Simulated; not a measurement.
# Tl2Ca4N6, PBE with spin-orbit coupling: a self-consistent calculation at fixed positions

Program: an electronic-structure code (development build), plane waves with its own PAW datasets. The cell is a known structure type with other elements put in, at an estimated volume. It was generated, and needn't be a real material.

## Input

Lengths are in Å, energies in eV and positions fractional. Keys for the starting density, mixing and convergence are left out.

```yaml
crystal:
  lattice:
    - [5.96089, 0.0, 0.0]
    - [2.693048, 5.513992, 0.0]
    - [2.541797, 1.015492, 6.21251]
  atoms:
    - { symbol: Tl, position: [0.14697, 0.44012, 0.80981] }
    - { symbol: Tl, position: [0.85303, 0.55988, 0.19019] }
    - { symbol: Ca, position: [0.58797, 0.68437, 0.67601] }
    - { symbol: Ca, position: [0.41203, 0.31563, 0.32399] }
    - { symbol: Ca, position: [0.15483, 0.95071, 0.19622] }
    - { symbol: Ca, position: [0.84517, 0.04929, 0.80378] }
    - { symbol: "N", position: [0.3941, 0.1319, 0.7533] }
    - { symbol: "N", position: [0.6059, 0.8681, 0.2467] }
    - { symbol: "N", position: [0.0949, 0.6718, 0.5725] }
    - { symbol: "N", position: [0.9051, 0.3282, 0.4275] }
    - { symbol: "N", position: [0.1901, 0.604, 0.0074] }
    - { symbol: "N", position: [0.8099, 0.396, 0.9926] }
kpoints:
  mp_grid: { grid: [4, 4, 3], shift: [0.5, 0.0, 0.0] }
magnetization:
  noncollinear: true
  spin_orbit: true
scf:
  occupations: { method: fermi_dirac }
hamiltonian:
  pseudopotentials: { kind: paw_fr }
  xc: pbe
basis:
  ecutwfc: 420
```

## Result

- Free energy: -32520.7298 eV per cell, -2710.0608 eV per atom (its zero depends on the PAW datasets)
- Energy extrapolated to zero smearing: -32520.5564 eV per cell
- Valence electrons: 96
- k-points at the start of the run: 24
- Spin: spinor wavefunctions, with every site's spin moment under 0.01 μB

Electrons near each atom are the smooth valence density's integral over a sphere (radii in Å: Tl 1.40, Ca 1.40, N 1.02). The spheres may overlap, only waves up to 11 Å⁻¹ are summed, and the values aren't ionic charges.

| Atom | Electrons |
|---|---|
| Tl 1 | 12.65 |
| Tl 2 | 12.65 |
| Ca 3 | 8.38 |
| Ca 4 | 8.38 |
| Ca 5 | 8.38 |
| Ca 6 | 8.38 |
| N 7 | 4.80 |
| N 8 | 4.80 |
| N 9 | 4.84 |
| N 10 | 4.84 |
| N 11 | 4.84 |
| N 12 | 4.84 |

Long-wave Fourier components of the smooth valence density, as its integral over the cell times exp(-iG·r), in electrons:

| h k l | d, Å | Re | Im |
|---|---|---|---|
| 0 0 1 | 6.213 | 7.06 | 0.00 |
| 0 1 0 | 5.442 | -15.8 | 0.00 |
| 1 0 0 | 5.136 | 11.4 | 0.00 |
| 1 1 1 | 4.777 | -9.54 | 0.00 |
| 1 1 0 | 4.702 | -12.2 | 0.00 |
| 1 0 1 | 4.661 | 12.1 | 0.00 |
| 0 1 1 | 4.466 | -0.33 | 0.00 |
| 0 1 -1 | 3.801 | -3.86 | 0.00 |
| 1 0 -1 | 3.501 | 5.12 | 0.00 |
| 1 1 2 | 3.258 | -0.09 | 0.00 |
| 1 -1 0 | 3.192 | -4.36 | 0.00 |
| 1 1 -1 | 3.187 | 7.94 | 0.00 |
| 0 0 2 | 3.106 | -21.6 | 0.00 |
| 1 0 2 | 3.072 | 9.55 | 0.00 |

This state isn't known to be the ground state.
